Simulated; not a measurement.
# Ti2Pb2O6, PBE +U: a self-consistent calculation at fixed positions

Program: an electronic-structure code (development build), plane waves with its own PAW datasets. The cell matches entry 1525905 of the Crystallography Open Database, at 0.978 times its volume per atom.

## Input

Lengths are in Å, energies in eV and positions fractional. Keys for the starting density, mixing and convergence are left out.

```yaml
crystal:
  lattice:
    - [3.87123673, 0.0, 4.12006962]
    - [0.0, 3.87123673, 0.0]
    - [3.87123673, 0.0, -4.12006962]
  atoms:
    - { symbol: Ti, position: [0.01685, 0.0, 0.98315] }
    - { symbol: Ti, position: [0.51685, 0.0, 0.48315] }
    - { symbol: Pb, position: [0.0, 0.5, 0.5] }
    - { symbol: Pb, position: [0.5, 0.5, 0.0] }
    - { symbol: O, position: [0.3044, 0.0, 0.6956] }
    - { symbol: O, position: [0.8044, 0.0, 0.1956] }
    - { symbol: O, position: [0.30615, 0.0, 0.19385] }
    - { symbol: O, position: [0.80615, 0.0, 0.69385] }
    - { symbol: O, position: [0.05615, 0.5, 0.94385] }
    - { symbol: O, position: [0.55615, 0.5, 0.44385] }
kpoints:
  mp_grid: { grid: [3, 5, 3], shift: [0.0, 0.5, 0.0] }
magnetization:
  spin_polarized: true
scf:
  occupations: { method: methfessel_paxton, width: 0.2709 }
hamiltonian:
  pseudopotentials: { kind: paw }
  xc: pbe
  hubbard:
    projectors: all-electron-ortho-atomic
    sites: [{ species: Ti, l: d, u_eff: 1.42 }]
basis:
  ecutwfc: 420
```

## Result

- Free energy: -32222.2925 eV per cell, -3222.2292 eV per atom (its zero depends on the PAW datasets)
- Energy extrapolated to zero smearing: -32222.2925 eV per cell
- Valence electrons: 88
- k-points at the start of the run: 12
- Spin: collinear, with every site's spin moment under 0.01 μB

Electrons near each atom are the smooth valence density's integral over a sphere (radii in Å: Ti 1.40, Pb 1.40, O 0.95). The spheres may overlap, only waves up to 11 Å⁻¹ are summed, and the values aren't ionic charges.

| Atom | Electrons |
|---|---|
| Ti 1 | 12.16 |
| Ti 2 | 12.16 |
| Pb 3 | 11.86 |
| Pb 4 | 11.86 |
| O 5 | 5.72 |
| O 6 | 5.72 |
| O 7 | 5.73 |
| O 8 | 5.73 |
| O 9 | 5.73 |
| O 10 | 5.73 |

Long-wave Fourier components of the smooth valence density, as its integral over the cell times exp(-iG·r), in electrons:

| h k l | d, Å | Re | Im |
|---|---|---|---|
| 1 0 -1 | 4.120 | 5.71 | -10.5 |
| 0 1 0 | 3.871 | 8.64 | 0.00 |
| 1 0 1 | 3.871 | 8.64 | 0.00 |
| 0 0 2 | 2.821 | 20.6 | -2.58 |
| 1 1 -1 | 2.821 | 20.6 | 2.58 |
| 1 -1 -1 | 2.821 | 20.6 | 2.58 |
| 2 0 0 | 2.821 | 20.6 | 2.58 |
| 1 1 1 | 2.737 | 18.3 | 0.00 |
| 1 -1 1 | 2.737 | 18.3 | 0.00 |
| 0 1 2 | 2.280 | -16.2 | -11.6 |
| 0 1 -2 | 2.280 | -16.2 | 11.6 |
| 2 1 0 | 2.280 | -16.2 | 11.6 |
| 2 -1 0 | 2.280 | -16.2 | 11.6 |
| 2 0 -2 | 2.060 | 21.3 | -22.9 |

This state isn't known to be the ground state.
